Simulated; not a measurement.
# Si4Ni4La2, r2SCANh: a self-consistent calculation at fixed positions

Program: an electronic-structure code (development build), plane waves with its own PAW datasets. The cell is a known structure type with other elements put in, then strained and with its atoms displaced. It was generated, and needn't be a real material.

## Input

Lengths are in Å, energies in eV and positions fractional. Keys for the starting density, mixing and convergence are left out.

```yaml
crystal:
  lattice:
    - [0.027475, 4.075015, -0.004797]
    - [4.185372, 0.028076, 0.012002]
    - [2.076619, 2.063717, -10.395424]
  atoms:
    - { symbol: Si, position: [0.509954, 0.221617, 0.307596] }
    - { symbol: Si, position: [0.367598, 0.577332, 0.729383] }
    - { symbol: Ni, position: [0.971775, 0.644434, 0.596194] }
    - { symbol: Ni, position: [0.010394, 0.254806, 0.45003] }
    - { symbol: Ni, position: [0.48394, 0.175666, 0.561435] }
    - { symbol: Ni, position: [0.550638, 0.832457, 0.411771] }
    - { symbol: La, position: [0.162314, 0.951196, 0.157162] }
    - { symbol: La, position: [0.819658, 0.027418, 0.830023] }
    - { symbol: Si, position: [0.715421, 0.500768, 0.068003] }
    - { symbol: Si, position: [0.296313, 0.478095, 0.910076] }
kpoints:
  mp_grid: { grid: [3, 3, 1], shift: [0, 0, 0] }
magnetization:
  spin_polarized: false
scf:
  occupations: { method: fermi_dirac }
hamiltonian:
  pseudopotentials: { kind: paw }
  xc: r2scanh
basis:
  ecutwfc: 500
```

## Result

The hybrid ran on the mesh above. Its free energy and density were then corrected to a 5×5×2 mesh, by adding the change that an r2SCAN run showed between the two meshes.

- Free energy: -38460.5298 eV per cell, -3846.0530 eV per atom (its zero depends on the PAW datasets)
- Valence electrons: 110
- k-points at the start of the run: 5
- Spin: not polarised

Electrons near each atom are the smooth valence density's integral over a sphere (radii in Å: Si 1.40, Ni 1.38, La 1.40). The spheres may overlap, only waves up to 11 Å⁻¹ are summed, and the values aren't ionic charges.

| Atom | Electrons |
|---|---|
| Si 1 | 4.37 |
| Si 2 | 3.92 |
| Ni 3 | 17.52 |
| Ni 4 | 17.68 |
| Ni 5 | 17.61 |
| Ni 6 | 17.92 |
| La 7 | 8.29 |
| La 8 | 8.29 |
| Si 9 | 3.38 |
| Si 10 | 3.92 |

Long-wave Fourier components of the smooth valence density, as its integral over the cell times exp(-iG·r), in electrons:

| h k l | d, Å | Re | Im |
|---|---|---|---|
| 0 0 1 | 10.399 | -47.4 | 2.99 |
| 0 0 2 | 5.199 | 29.2 | -1.49 |
| 0 1 0 | 4.107 | 11.0 | -4.17 |
| 0 1 1 | 4.098 | -1.70 | -1.84 |
| 1 0 1 | 4.000 | -1.88 | 2.00 |
| 1 0 0 | 3.997 | 1.94 | 3.91 |
| 0 1 -1 | 3.592 | -2.59 | 14.6 |
| 0 1 2 | 3.574 | 1.78 | -1.08 |
| 1 0 2 | 3.517 | -7.76 | -6.96 |
| 1 0 -1 | 3.509 | 5.63 | -9.15 |
| 0 0 3 | 3.466 | -17.2 | -0.77 |
| 0 1 -2 | 2.959 | -1.14 | -20.0 |
| 0 1 3 | 2.942 | -8.33 | 6.53 |
| 1 1 1 | 2.939 | 4.12 | 0.15 |

This state isn't known to be the ground state.
